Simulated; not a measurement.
# Cl8SbI3, r2SCAN: a self-consistent calculation at fixed positions

Program: an electronic-structure code (development build), plane waves with its own PAW datasets. The cell matches entry 7222890 of the Crystallography Open Database, at 1.035 times its volume per atom.

## Input

Lengths are in Å, energies in eV and positions fractional. Keys for the starting density, mixing and convergence are left out.

```yaml
crystal:
  lattice:
    - [7.10896531, 0.0, 0.0]
    - [1.04436133, 7.05535722, 0.0]
    - [0.97505221, 0.08030592, 7.75056284]
  atoms:
    - { symbol: Cl, position: [0.50023, 0.24321, 0.91687] }
    - { symbol: Cl, position: [0.49977, 0.75679, 0.08313] }
    - { symbol: Cl, position: [0.83411, 0.22296, 0.49312] }
    - { symbol: Cl, position: [0.16589, 0.77704, 0.50688] }
    - { symbol: Cl, position: [0.71984, 0.70372, 0.43366] }
    - { symbol: Cl, position: [0.28016, 0.29628, 0.56634] }
    - { symbol: Sb, position: [0.0, 0.5, 0.5] }
    - { symbol: I, position: [0.0, 0.0, 0.0] }
    - { symbol: I, position: [0.65577, 0.2333, 0.16952] }
    - { symbol: I, position: [0.34423, 0.7667, 0.83048] }
    - { symbol: Cl, position: [0.10925, 0.46646, 0.20112] }
    - { symbol: Cl, position: [0.89075, 0.53354, 0.79888] }
kpoints:
  mp_grid: { grid: [3, 3, 3], shift: [0.0, 0.0, 0.5] }
magnetization:
  spin_polarized: false
scf:
  occupations: { method: fermi_dirac }
  lower_state_search: "off"
hamiltonian:
  pseudopotentials: { kind: paw }
  xc: r2scan
basis:
  ecutwfc: 500
```

## Result

- Free energy: -37757.7620 eV per cell, -3146.4802 eV per atom (its zero depends on the PAW datasets)
- Energy extrapolated to zero smearing: -37757.7616 eV per cell
- Valence electrons: 122
- k-points at the start of the run: 14
- Spin: not polarised

Electrons near each atom are the smooth valence density's integral over a sphere (radii in Å: Cl 1.28, Sb 1.40, I 1.40). The spheres may overlap, only waves up to 11 Å⁻¹ are summed, and the values aren't ionic charges.

| Atom | Electrons |
|---|---|
| Cl 1 | 6.15 |
| Cl 2 | 6.15 |
| Cl 3 | 6.18 |
| Cl 4 | 6.18 |
| Cl 5 | 6.21 |
| Cl 6 | 6.21 |
| Sb 7 | 13.12 |
| I 8 | 14.96 |
| I 9 | 14.92 |
| I 10 | 14.92 |
| Cl 11 | 6.21 |
| Cl 12 | 6.21 |

Long-wave Fourier components of the smooth valence density, as the integral over the cell of the density times exp(-iG·r), in electrons:

| h k l | d, Å | Re | Im |
|---|---|---|---|
| 0 0 1 | 7.751 | 7.58 | 0.00 |
| 0 1 0 | 7.055 | -7.81 | 0.00 |
| 1 0 0 | 6.980 | 12.6 | 0.00 |
| 1 0 1 | 5.533 | 1.89 | 0.00 |
| 1 1 0 | 5.363 | 13.4 | 0.00 |
| 0 1 1 | 5.244 | 8.64 | 0.00 |
| 0 1 -1 | 5.191 | 42.1 | 0.00 |
| 1 0 -1 | 4.898 | -33.1 | 0.00 |
| 1 -1 0 | 4.639 | -25.6 | 0.00 |
| 1 1 1 | 4.636 | 41.8 | 0.00 |
| 1 1 -1 | 4.214 | 17.0 | 0.00 |
| 1 -1 1 | 4.117 | 10.4 | 0.00 |
| 0 0 2 | 3.875 | 21.9 | 0.00 |
| 1 -1 -1 | 3.856 | 7.28 | 0.00 |

This state isn't known to be the ground state.
